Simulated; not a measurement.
# Fe2Ga2Gd, PBE: a self-consistent calculation at fixed positions

Program: an electronic-structure code (development build), plane waves with its own PAW datasets. The cell is a known structure type with other elements put in, then strained and with its atoms displaced. It was generated, and needn't be a real material.

## Input

Lengths are in Å, energies in eV and positions fractional. Keys for the starting density, mixing and convergence are left out.

```yaml
crystal:
  lattice:
    - [0.033885, 3.823154, 0.109563]
    - [3.737881, 0.033885, -0.018208]
    - [1.910208, 1.782143, -5.224697]
  atoms:
    - { symbol: Fe, position: [0.726322, 0.264765, 0.526258] }
    - { symbol: Fe, position: [0.227429, 0.776895, 0.501789] }
    - { symbol: Ga, position: [0.398784, 0.323777, 0.315101] }
    - { symbol: Ga, position: [0.539407, 0.622713, 0.783556] }
    - { symbol: Gd, position: [0.956672, 0.018, 0.001592] }
kpoints:
  mp_grid: { grid: [5, 5, 4], shift: [0.5, 0.0, 0.0] }
magnetization:
  spin_polarized: false
scf:
  occupations: { method: fermi_dirac }
  lower_state_search: "off"
hamiltonian:
  pseudopotentials: { kind: paw }
  xc: pbe
basis:
  ecutwfc: 420
```

## Result

- Free energy: -25850.3846 eV per cell, -5170.0769 eV per atom (its zero depends on the PAW datasets)
- Energy extrapolated to zero smearing: -25849.8973 eV per cell
- Valence electrons: 76
- k-points at the start of the run: 51
- Spin: not polarised

Electrons near each atom are the smooth valence density's integral over a sphere (radii in Å: Fe 1.40, Ga 1.40, Gd 1.40). The spheres may overlap, only waves up to 11 Å⁻¹ are summed, and the values aren't ionic charges.

| Atom | Electrons |
|---|---|
| Fe 1 | 16.36 |
| Fe 2 | 16.36 |
| Ga 3 | 13.44 |
| Ga 4 | 12.67 |
| Gd 5 | 15.92 |

Long-wave Fourier components of the smooth valence density, as its integral over the cell times exp(-iG·r), in electrons:

| h k l | d, Å | Re | Im |
|---|---|---|---|
| 0 0 1 | 5.264 | -15.8 | 3.05 |
| 1 0 0 | 3.656 | -6.20 | -0.23 |
| 0 1 1 | 3.533 | -1.79 | 0.40 |
| 1 0 1 | 3.526 | 3.15 | 3.78 |
| 0 1 0 | 3.511 | 1.32 | -3.44 |
| 1 1 1 | 2.696 | 4.39 | 3.88 |
| 1 0 -1 | 2.660 | 18.4 | 7.24 |
| 1 -1 0 | 2.647 | 3.13 | -1.91 |
| 0 0 2 | 2.632 | 16.3 | 5.83 |
| 0 1 2 | 2.571 | 17.7 | -5.83 |
| 0 1 -1 | 2.545 | 19.1 | 5.75 |
| 1 0 2 | 2.514 | 26.0 | -4.46 |
| 1 1 0 | 2.432 | 31.1 | 2.70 |
| 1 -1 -1 | 2.410 | 32.1 | 12.4 |

This state isn't known to be the ground state.
